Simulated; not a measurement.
# V2Ca5N6, PBE +U: a self-consistent calculation at fixed positions

Program: an electronic-structure code (development build), plane waves with its own PAW datasets. The cell is a crystal's, with a point defect. It was generated, and needn't be a real material.

## Input

Lengths are in Å, energies in eV and positions fractional. Keys for the starting density, mixing and convergence are left out.

```yaml
crystal:
  lattice:
    - [6.838418, 0.056943, -0.062629]
    - [0.04293, 5.107972, 0.07571]
    - [1.257997, 0.109569, 6.631087]
  atoms:
    - { symbol: V, position: [0.801824, 0.243639, 0.303311], spin: 2.0 }
    - { symbol: V, position: [0.198517, 0.744179, 0.68559], spin: 2.0 }
    - { symbol: Ca, position: [0.399854, 0.252642, 0.881663] }
    - { symbol: Ca, position: [0.61151, 0.770098, 0.10782] }
    - { symbol: Ca, position: [0.902435, 0.259582, 0.8311] }
    - { symbol: Ca, position: [0.091098, 0.73798, 0.163316] }
    - { symbol: Ca, position: [0.330494, 0.234373, 0.401424] }
    - { symbol: "N", position: [0.614299, 0.265984, 0.134418] }
    - { symbol: "N", position: [0.379972, 0.764723, 0.859405] }
    - { symbol: "N", position: [0.317379, 0.731912, 0.420275] }
    - { symbol: "N", position: [0.685081, 0.247221, 0.573456] }
    - { symbol: "N", position: [0.930895, 0.745949, 0.811535] }
    - { symbol: "N", position: [0.051252, 0.249318, 0.198296] }
kpoints:
  mp_grid: { grid: [3, 4, 3], shift: [0.0, 0.0, 0.5] }
magnetization:
  spin_polarized: true
scf:
  occupations: { method: fermi_dirac }
  lower_state_search: "off"
hamiltonian:
  pseudopotentials: { kind: paw }
  xc: pbe
  hubbard:
    projectors: all-electron-ortho-atomic
    sites: [{ species: V, l: d, u: 3.78, j: 0.83 }]
total_charge: 1
basis:
  ecutwfc: 420
```

## Result

- Free energy: -17223.4924 eV per cell, -1324.8840 eV per atom (its zero depends on the PAW datasets)
- Energy extrapolated to zero smearing: -17223.4257 eV per cell
- Valence electrons: 105
- k-points at the start of the run: 19
- Spin: collinear
- Total spin moment of the cell: about 1.1 μB

Electrons near each atom are the smooth valence density's integral over a sphere (radii in Å: V 1.40, Ca 1.40, N 1.02). The spheres may overlap, only waves up to 11 Å⁻¹ are summed, and the values aren't ionic charges. The spin moments are the program's own, from other spheres that don't overlap.

| Atom | Electrons | Spin moment, μB |
|---|---|---|
| V 1 | 13.30 | 0.54 |
| V 2 | 13.02 | 0.66 |
| Ca 3 | 8.48 | 0.01 |
| Ca 4 | 8.45 | 0.01 |
| Ca 5 | 8.47 | 0.01 |
| Ca 6 | 8.47 | 0.01 |
| Ca 7 | 8.50 | 0.01 |
| N 8 | 4.84 | -0.05 |
| N 9 | 4.73 | -0.19 |
| N 10 | 4.75 | -0.19 |
| N 11 | 4.65 | -0.25 |
| N 12 | 4.67 | -0.27 |
| N 13 | 4.88 | -0.06 |

Long-wave Fourier components of the smooth valence density, as its integral over the cell times exp(-iG·r), in electrons:

| h k l | d, Å | Re | Im |
|---|---|---|---|
| 1 0 0 | 6.730 | 1.80 | -6.19 |
| 0 0 1 | 6.640 | 7.19 | -4.78 |
| 1 0 1 | 5.210 | 11.0 | 8.19 |
| 0 1 0 | 5.106 | 0.00 | -7.75 |
| 1 0 -1 | 4.357 | -10.8 | 5.13 |
| 0 1 1 | 4.107 | -12.2 | 4.70 |
| 1 1 0 | 4.089 | 20.7 | 4.38 |
| 1 -1 0 | 4.046 | -23.7 | -2.97 |
| 0 1 -1 | 3.990 | 11.8 | 6.31 |
| 1 1 1 | 3.707 | -13.3 | 0.64 |
| 1 -1 1 | 3.590 | 13.0 | -1.10 |
| 2 0 0 | 3.365 | -8.58 | 5.81 |
| 1 -1 -1 | 3.335 | 1.66 | 4.88 |
| 0 0 2 | 3.320 | -17.5 | 5.22 |

This state isn't known to be the ground state.
